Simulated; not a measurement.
# PbRb2Cl6, PBE: a self-consistent calculation at fixed positions

Program: an electronic-structure code (development build), plane waves with its own PAW datasets. The cell is a known structure type with other elements put in, at an estimated volume. It was generated, and needn't be a real material.

## Input

Lengths are in Å, energies in eV and positions fractional. Keys for the starting density, mixing and convergence are left out.

```yaml
crystal:
  lattice:
    - [0.0, 5.232689, 5.232689]
    - [5.232689, 0.0, 5.232689]
    - [5.232689, 5.232689, 0.0]
  atoms:
    - { symbol: Pb, position: [0.0, 0.0, 0.0] }
    - { symbol: Rb, position: [0.25, 0.25, 0.25] }
    - { symbol: Rb, position: [0.75, 0.75, 0.75] }
    - { symbol: Cl, position: [0.76, 0.24, 0.24] }
    - { symbol: Cl, position: [0.24, 0.76, 0.24] }
    - { symbol: Cl, position: [0.24, 0.76, 0.76] }
    - { symbol: Cl, position: [0.76, 0.24, 0.76] }
    - { symbol: Cl, position: [0.24, 0.24, 0.76] }
    - { symbol: Cl, position: [0.76, 0.76, 0.24] }
kpoints:
  mp_grid: { grid: [3, 3, 3], shift: [0.0, 0.0, 0.0] }
magnetization:
  spin_polarized: false
scf:
  occupations: { method: fermi_dirac }
  lower_state_search: "off"
hamiltonian:
  pseudopotentials: { kind: paw }
  xc: pbe
basis:
  ecutwfc: 420
```

## Result

- Free energy: -24929.7998 eV per cell, -2769.9778 eV per atom (its zero depends on the PAW datasets)
- Energy extrapolated to zero smearing: -24929.7997 eV per cell
- Valence electrons: 74
- k-points at the start of the run: 4
- Spin: not polarised

Electrons near each atom are the smooth valence density's integral over a sphere (radii in Å: Pb 1.40, Rb 1.40, Cl 1.28). The spheres may overlap, only waves up to 11 Å⁻¹ are summed, and the values aren't ionic charges.

| Atom | Electrons |
|---|---|
| Pb 1 | 12.04 |
| Rb 2 | 7.42 |
| Rb 3 | 7.42 |
| Cl 4 | 6.19 |
| Cl 5 | 6.19 |
| Cl 6 | 6.19 |
| Cl 7 | 6.19 |
| Cl 8 | 6.19 |
| Cl 9 | 6.19 |

Long-wave Fourier components of the smooth valence density, as its integral over the cell times exp(-iG·r), in electrons:

| h k l | d, Å | Re | Im |
|---|---|---|---|
| 0 0 1 | 6.042 | 13.7 | 0.00 |
| 0 1 0 | 6.042 | 13.7 | 0.00 |
| 1 0 0 | 6.042 | 13.7 | 0.00 |
| 1 1 1 | 6.042 | 13.7 | 0.00 |
| 0 1 1 | 5.233 | 8.98 | 0.00 |
| 1 0 1 | 5.233 | 8.98 | 0.00 |
| 1 1 0 | 5.233 | 8.98 | 0.00 |
| 0 1 -1 | 3.700 | 10.3 | 0.00 |
| 1 0 -1 | 3.700 | 10.3 | 0.00 |
| 1 1 2 | 3.700 | 10.3 | 0.00 |
| 1 2 1 | 3.700 | 10.3 | 0.00 |
| 1 -1 0 | 3.700 | 10.3 | 0.00 |
| 2 1 1 | 3.700 | 10.3 | 0.00 |
| 0 1 2 | 3.155 | 7.28 | 0.00 |

This state isn't known to be the ground state.
